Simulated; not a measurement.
# BaSnAg2Se4, r2SCAN with spin-orbit coupling: a self-consistent calculation at fixed positions

Program: an electronic-structure code (development build), plane waves with its own PAW datasets. The cell matches entry 4000566 of the Crystallography Open Database, at 1.008 times its volume per atom.

## Input

Lengths are in Å, energies in eV and positions fractional. Keys for the starting density, mixing and convergence are left out.

```yaml
crystal:
  lattice:
    - [-3.567254, 3.759769, 4.179945]
    - [3.567254, -3.759769, 4.179945]
    - [3.567254, 3.759769, -4.179945]
  atoms:
    - { symbol: Ba, position: [0.0, 0.0, 0.0] }
    - { symbol: Sn, position: [0.5, 0.5, 0.0] }
    - { symbol: Ag, position: [0.69269, 0.19269, 0.5] }
    - { symbol: Ag, position: [0.30731, 0.80731, 0.5] }
    - { symbol: Se, position: [0.52386, 0.53313, 0.40103] }
    - { symbol: Se, position: [0.1321, 0.12283, 0.59897] }
    - { symbol: Se, position: [0.47614, 0.87717, 0.00927] }
    - { symbol: Se, position: [0.8679, 0.46687, 0.99073] }
kpoints:
  mp_grid: { grid: [3, 4, 4], shift: [0.5, 0.5, 0.5] }
magnetization:
  noncollinear: true
  spin_orbit: true
scf:
  occupations: { method: gaussian, width: 0.172 }
hamiltonian:
  pseudopotentials: { kind: paw_fr }
  xc: r2scan
basis:
  ecutwfc: 500
```

## Result

- Free energy: -49078.3449 eV per cell, -6134.7931 eV per atom (its zero depends on the PAW datasets)
- Energy extrapolated to zero smearing: -49078.3449 eV per cell
- Valence electrons: 126
- k-points at the start of the run: 24
- Spin: spinor wavefunctions, with every site's spin moment under 0.01 μB

Electrons near each atom are the smooth valence density's integral over a sphere (radii in Å: Ba 1.40, Sn 1.40, Ag 1.40, Se 1.40). The spheres may overlap, only waves up to 11 Å⁻¹ are summed, and the values aren't ionic charges.

| Atom | Electrons |
|---|---|
| Ba 1 | 7.28 |
| Sn 2 | 12.32 |
| Ag 3 | 18.00 |
| Ag 4 | 18.00 |
| Se 5 | 15.10 |
| Se 6 | 15.10 |
| Se 7 | 15.10 |
| Se 8 | 15.10 |

Long-wave Fourier components of the smooth valence density, as its integral over the cell times exp(-iG·r), in electrons:

| h k l | d, Å | Re | Im |
|---|---|---|---|
| 0 1 -1 | 5.591 | -25.3 | 0.00 |
| 1 0 0 | 5.591 | -25.3 | 0.00 |
| 0 1 0 | 5.427 | -0.31 | 0.00 |
| 1 0 -1 | 5.427 | -0.31 | 0.00 |
| 0 0 1 | 5.176 | -9.88 | 0.00 |
| 1 -1 0 | 5.176 | -9.88 | 0.00 |
| 1 1 -1 | 4.180 | -36.1 | 0.00 |
| 1 -1 1 | 3.760 | 4.72 | 0.00 |
| 1 -1 -1 | 3.567 | 1.00 | 0.00 |
| 2 0 -1 | 3.252 | 30.2 | 34.5 |
| 0 2 -1 | 3.252 | 30.2 | 34.5 |
| 1 1 0 | 3.252 | 30.2 | -34.5 |
| 1 1 -2 | 3.252 | 30.2 | -34.5 |
| 0 1 -2 | 3.091 | 8.95 | 23.8 |

This state isn't known to be the ground state.
